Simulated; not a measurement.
# SbPt3O6, PBE: a self-consistent calculation at fixed positions

Program: an electronic-structure code (development build), plane waves with its own PAW datasets. The cell is a known structure type with other elements put in, then strained and with its atoms displaced. It was generated, and needn't be a real material.

## Input

Lengths are in Å, energies in eV and positions fractional. Keys for the starting density, mixing and convergence are left out.

```yaml
crystal:
  lattice:
    - [2.711893, 4.764239, -0.004261]
    - [-2.575228, 4.685335, -0.031277]
    - [-2.596515, 1.517043, 4.61023]
  atoms:
    - { symbol: Sb, position: [0.694572, 0.590404, 0.077448] }
    - { symbol: Pt, position: [0.556834, 0.946025, 0.585586] }
    - { symbol: Pt, position: [0.169498, 0.59319, 0.626093] }
    - { symbol: Pt, position: [0.024925, 0.93849, 0.008311] }
    - { symbol: O, position: [0.884547, 0.497132, 0.854782] }
    - { symbol: O, position: [0.639483, 0.016319, 0.891011] }
    - { symbol: O, position: [0.376082, 0.756291, 0.807067] }
    - { symbol: O, position: [0.432628, 0.802398, 0.383138] }
    - { symbol: O, position: [0.805397, 0.099523, 0.336561] }
    - { symbol: O, position: [0.000102, 0.527226, 0.311592] }
kpoints:
  mp_grid: { grid: [4, 5, 4], shift: [0.0, 0.5, 0.0] }
magnetization:
  spin_polarized: false
scf:
  occupations: { method: fermi_dirac }
  lower_state_search: "off"
hamiltonian:
  pseudopotentials: { kind: paw }
  xc: pbe
basis:
  ecutwfc: 420
```

## Result

- Free energy: -47436.1021 eV per cell, -4743.6102 eV per atom (its zero depends on the PAW datasets)
- Energy extrapolated to zero smearing: -47435.9917 eV per cell
- Valence electrons: 105
- k-points at the start of the run: 42
- Spin: not polarised

Electrons near each atom are the smooth valence density's integral over a sphere (radii in Å: Sb 1.40, Pt 1.40, O 0.95). The spheres may overlap, only waves up to 11 Å⁻¹ are summed, and the values aren't ionic charges.

| Atom | Electrons |
|---|---|
| Sb 1 | 15.42 |
| Pt 2 | 18.21 |
| Pt 3 | 16.94 |
| Pt 4 | 17.01 |
| O 5 | 6.08 |
| O 6 | 5.88 |
| O 7 | 5.96 |
| O 8 | 5.61 |
| O 9 | 5.69 |
| O 10 | 5.71 |

Long-wave Fourier components of the smooth valence density, as its integral over the cell times exp(-iG·r), in electrons:

| h k l | d, Å | Re | Im |
|---|---|---|---|
| 0 0 1 | 4.629 | 2.65 | 10.7 |
| 1 1 0 | 4.482 | -5.16 | 2.03 |
| 1 0 0 | 4.435 | 2.87 | 7.49 |
| 0 1 1 | 4.312 | -6.62 | 1.63 |
| 1 1 1 | 3.891 | 6.55 | -19.8 |
| 1 0 -1 | 3.866 | 3.76 | 19.7 |
| 0 1 0 | 3.832 | 5.48 | 28.9 |
| 1 1 -1 | 2.808 | 21.2 | -5.65 |
| 1 0 1 | 2.794 | 20.1 | 5.76 |
| 0 1 2 | 2.744 | 20.7 | 11.7 |
| 2 1 0 | 2.741 | 23.4 | 2.73 |
| 1 2 1 | 2.671 | 20.7 | 7.54 |
| 1 -1 -1 | 2.643 | 31.1 | -6.24 |
| 1 1 2 | 2.386 | 8.54 | 4.08 |

This state isn't known to be the ground state.
